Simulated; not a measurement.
# Co2Cs3O6, PBE: a self-consistent calculation at fixed positions

Program: an electronic-structure code (development build), plane waves with its own PAW datasets. The cell is a crystal's, with a point defect. It was generated, and needn't be a real material.

## Input

Lengths are in Å, energies in eV and positions fractional. Keys for the starting density, mixing and convergence are left out.

```yaml
crystal:
  lattice:
    - [6.117881, -0.136343, -0.090317]
    - [-3.177017, 5.517202, -0.117179]
    - [-0.103903, -0.215649, 7.154032]
  atoms:
    - { symbol: Co, position: [0.996374, 0.49666, 0.661338] }
    - { symbol: Co, position: [0.513805, 0.514584, 0.005968] }
    - { symbol: Cs, position: [0.642227, 0.005465, 0.840608] }
    - { symbol: Cs, position: [0.999735, 0.643377, 0.162086] }
    - { symbol: Cs, position: [0.339495, 0.347358, 0.492917] }
    - { symbol: O, position: [0.420372, 0.199069, 0.152425] }
    - { symbol: O, position: [0.79906, 0.194256, 0.481956] }
    - { symbol: O, position: [0.772753, 0.577636, 0.815585] }
    - { symbol: O, position: [0.180055, 0.408056, 0.854206] }
    - { symbol: O, position: [0.225974, 0.822311, 0.507534] }
    - { symbol: O, position: [0.583464, 0.771433, 0.193098] }
kpoints:
  mp_grid: { grid: [4, 4, 3], shift: [0.0, 0.5, 0.0] }
magnetization:
  spin_polarized: false
scf:
  occupations: { method: fermi_dirac }
  lower_state_search: "off"
hamiltonian:
  pseudopotentials: { kind: paw }
  xc: pbe
basis:
  ecutwfc: 420
```

## Result

- Free energy: -30658.4815 eV per cell, -2787.1347 eV per atom (its zero depends on the PAW datasets)
- Energy extrapolated to zero smearing: -30658.1951 eV per cell
- Valence electrons: 97
- k-points at the start of the run: 24
- Spin: not polarised

Electrons near each atom are the smooth valence density's integral over a sphere (radii in Å: Co 1.39, Cs 1.40, O 0.95). The spheres may overlap, only waves up to 11 Å⁻¹ are summed, and the values aren't ionic charges.

| Atom | Electrons |
|---|---|
| Co 1 | 16.38 |
| Co 2 | 16.56 |
| Cs 3 | 6.74 |
| Cs 4 | 6.74 |
| Cs 5 | 6.74 |
| O 6 | 5.35 |
| O 7 | 5.34 |
| O 8 | 5.48 |
| O 9 | 5.47 |
| O 10 | 5.34 |
| O 11 | 5.37 |

Long-wave Fourier components of the smooth valence density, as its integral over the cell times exp(-iG·r), in electrons:

| h k l | d, Å | Re | Im |
|---|---|---|---|
| 0 0 1 | 7.142 | 7.51 | 11.7 |
| 0 1 0 | 5.438 | -34.1 | 0.20 |
| 1 -1 0 | 5.434 | -4.96 | 0.36 |
| 1 0 0 | 5.228 | -4.94 | 1.62 |
| 0 1 -1 | 4.459 | -13.9 | 20.5 |
| 1 0 -1 | 4.336 | -19.5 | -9.66 |
| 1 -1 1 | 4.330 | 18.7 | -13.7 |
| 1 -1 -1 | 4.319 | 29.6 | 12.6 |
| 0 1 1 | 4.205 | -6.49 | -8.51 |
| 1 0 1 | 4.110 | -26.1 | 22.2 |
| 0 0 2 | 3.571 | 7.72 | -11.5 |
| 1 -2 0 | 3.182 | -10.3 | 4.51 |
| 0 1 -2 | 3.072 | -6.34 | -13.6 |
| 1 1 0 | 3.058 | -8.91 | 2.11 |

This state isn't known to be the ground state.
